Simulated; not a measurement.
# EuRhV4Si2, r2SCAN: a self-consistent calculation at fixed positions

Program: an electronic-structure code (development build), plane waves with its own PAW datasets. The cell is a known structure type with other elements put in, at an estimated volume. It was generated, and needn't be a real material.

## Input

Lengths are in Å, energies in eV and positions fractional. Keys for the starting density, mixing and convergence are left out.

```yaml
crystal:
  lattice:
    - [4.10218, 0.0, 0.0]
    - [0.0, 4.10218, 0.0]
    - [0.0, 0.0, 8.142474]
  atoms:
    - { symbol: Eu, position: [0.0, 0.0, 0.5] }
    - { symbol: Rh, position: [0.0, 0.0, 0.0] }
    - { symbol: V, position: [0.0, 0.5, 0.168] }
    - { symbol: V, position: [0.5, 0.0, 0.168] }
    - { symbol: V, position: [0.0, 0.5, 0.832] }
    - { symbol: V, position: [0.5, 0.0, 0.832] }
    - { symbol: Si, position: [0.5, 0.5, 0.3574] }
    - { symbol: Si, position: [0.5, 0.5, 0.6426] }
kpoints:
  mp_grid: { grid: [5, 5, 3], shift: [0.5, 0.5, 0.5] }
magnetization:
  spin_polarized: false
scf:
  occupations: { method: fermi_dirac }
  lower_state_search: standard
hamiltonian:
  pseudopotentials: { kind: paw }
  xc: r2scan
basis:
  ecutwfc: 500
```

## Result

- Free energy: -28135.7789 eV per cell, -3516.9724 eV per atom (its zero depends on the PAW datasets)
- Energy extrapolated to zero smearing: -28135.6213 eV per cell
- Valence electrons: 94
- k-points at the start of the run: 38 (the crystal's symmetry wasn't imposed)
- Spin: not polarised

Electrons near each atom are the smooth valence density's integral over a sphere (radii in Å: Eu 1.40, Rh 1.40, V 1.40, Si 1.40). The spheres may overlap, only waves up to 11 Å⁻¹ are summed, and the values aren't ionic charges.

| Atom | Electrons |
|---|---|
| Eu 1 | 14.72 |
| Rh 2 | 16.85 |
| V 3 | 12.28 |
| V 4 | 12.28 |
| V 5 | 12.28 |
| V 6 | 12.28 |
| Si 7 | 3.67 |
| Si 8 | 3.67 |

Long-wave Fourier components of the smooth valence density, as its integral over the cell times exp(-iG·r), in electrons:

| h k l | d, Å | Re | Im |
|---|---|---|---|
| 0 0 1 | 8.143 | 20.0 | 0.00 |
| 0 1 0 | 4.102 | 21.0 | 0.00 |
| 1 0 0 | 4.102 | 21.1 | 0.00 |
| 0 0 2 | 4.071 | 3.52 | 0.00 |
| 0 1 1 | 3.663 | 3.30 | 0.00 |
| 0 1 -1 | 3.663 | 3.30 | 0.00 |
| 1 0 1 | 3.663 | 3.29 | 0.00 |
| 1 0 -1 | 3.663 | 3.29 | 0.00 |
| 1 1 0 | 2.901 | -10.8 | 0.00 |
| 1 -1 0 | 2.901 | -10.8 | 0.00 |
| 0 1 2 | 2.890 | 20.0 | 0.00 |
| 0 1 -2 | 2.890 | 20.0 | 0.00 |
| 1 0 2 | 2.890 | 20.0 | 0.00 |
| 1 0 -2 | 2.890 | 20.0 | 0.00 |

This state isn't known to be the ground state.
